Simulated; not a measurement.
# F6KRb2Bi, r2SCAN: a self-consistent calculation at fixed positions

Program: an electronic-structure code (development build), plane waves with its own PAW datasets. The cell is disordered. It was generated, and needn't be a real material.

## Input

Lengths are in Å, energies in eV and positions fractional. Keys for the starting density, mixing and convergence are left out.

```yaml
crystal:
  lattice:
    - [5.651154, -0.059642, 0.268924]
    - [-0.360315, 6.594597, -0.461734]
    - [0.396874, -0.875596, 6.404134]
  atoms:
    - { symbol: F, position: [0.143259, 0.979563, 0.592361] }
    - { symbol: F, position: [0.433221, 0.835824, 0.823358] }
    - { symbol: F, position: [0.587914, 0.297914, 0.333852] }
    - { symbol: F, position: [0.255684, 0.78292, 0.203221] }
    - { symbol: F, position: [0.514736, 0.871988, 0.349603] }
    - { symbol: F, position: [0.966887, 0.70318, 0.323918] }
    - { symbol: K, position: [0.198216, 0.50279, 0.581439] }
    - { symbol: Rb, position: [0.101791, 0.129784, 0.054375] }
    - { symbol: Rb, position: [0.649174, 0.535592, 0.997897] }
    - { symbol: Bi, position: [0.720836, 0.049918, 0.65005] }
kpoints:
  mp_grid: { grid: [3, 3, 3], shift: [0.0, 0.0, 0.5] }
magnetization:
  spin_polarized: false
scf:
  occupations: { method: fermi_dirac, width: 0.0733 }
  lower_state_search: "off"
hamiltonian:
  pseudopotentials: { kind: paw }
  xc: r2scan
basis:
  ecutwfc: 500
```

## Result

- Free energy: -25367.1201 eV per cell, -2536.7120 eV per atom (its zero depends on the PAW datasets)
- Energy extrapolated to zero smearing: -25367.0818 eV per cell
- Valence electrons: 84
- k-points at the start of the run: 14
- Spin: not polarised

Electrons near each atom are the smooth valence density's integral over a sphere (radii in Å: F 0.96, K 1.40, Rb 1.40, Bi 1.40). The spheres may overlap, only waves up to 11 Å⁻¹ are summed, and the values aren't ionic charges.

| Atom | Electrons |
|---|---|
| F 1 | 6.62 |
| F 2 | 6.65 |
| F 3 | 6.64 |
| F 4 | 6.58 |
| F 5 | 6.57 |
| F 6 | 6.60 |
| K 7 | 7.79 |
| Rb 8 | 7.44 |
| Rb 9 | 7.46 |
| Bi 10 | 12.47 |

Long-wave Fourier components of the smooth valence density, as its integral over the cell times exp(-iG·r), in electrons:

| h k l | d, Å | Re | Im |
|---|---|---|---|
| 0 1 0 | 6.470 | 14.6 | 10.9 |
| 0 0 1 | 6.305 | -11.1 | -2.89 |
| 1 0 0 | 5.618 | -6.58 | -2.67 |
| 0 1 -1 | 5.052 | -12.5 | -8.70 |
| 1 0 1 | 4.414 | -5.01 | -1.42 |
| 1 -1 0 | 4.344 | -11.2 | 1.79 |
| 1 1 0 | 4.147 | 9.32 | -1.48 |
| 0 1 1 | 4.120 | -0.69 | 8.53 |
| 1 0 -1 | 4.004 | 0.58 | -0.09 |
| 1 -1 1 | 3.991 | -7.45 | -2.79 |
| 1 1 -1 | 3.559 | 3.18 | -19.9 |
| 1 1 1 | 3.378 | 2.77 | -21.5 |
| 1 -1 -1 | 3.269 | 24.3 | -4.58 |
| 0 2 0 | 3.235 | 3.82 | 2.82 |

This state isn't known to be the ground state.
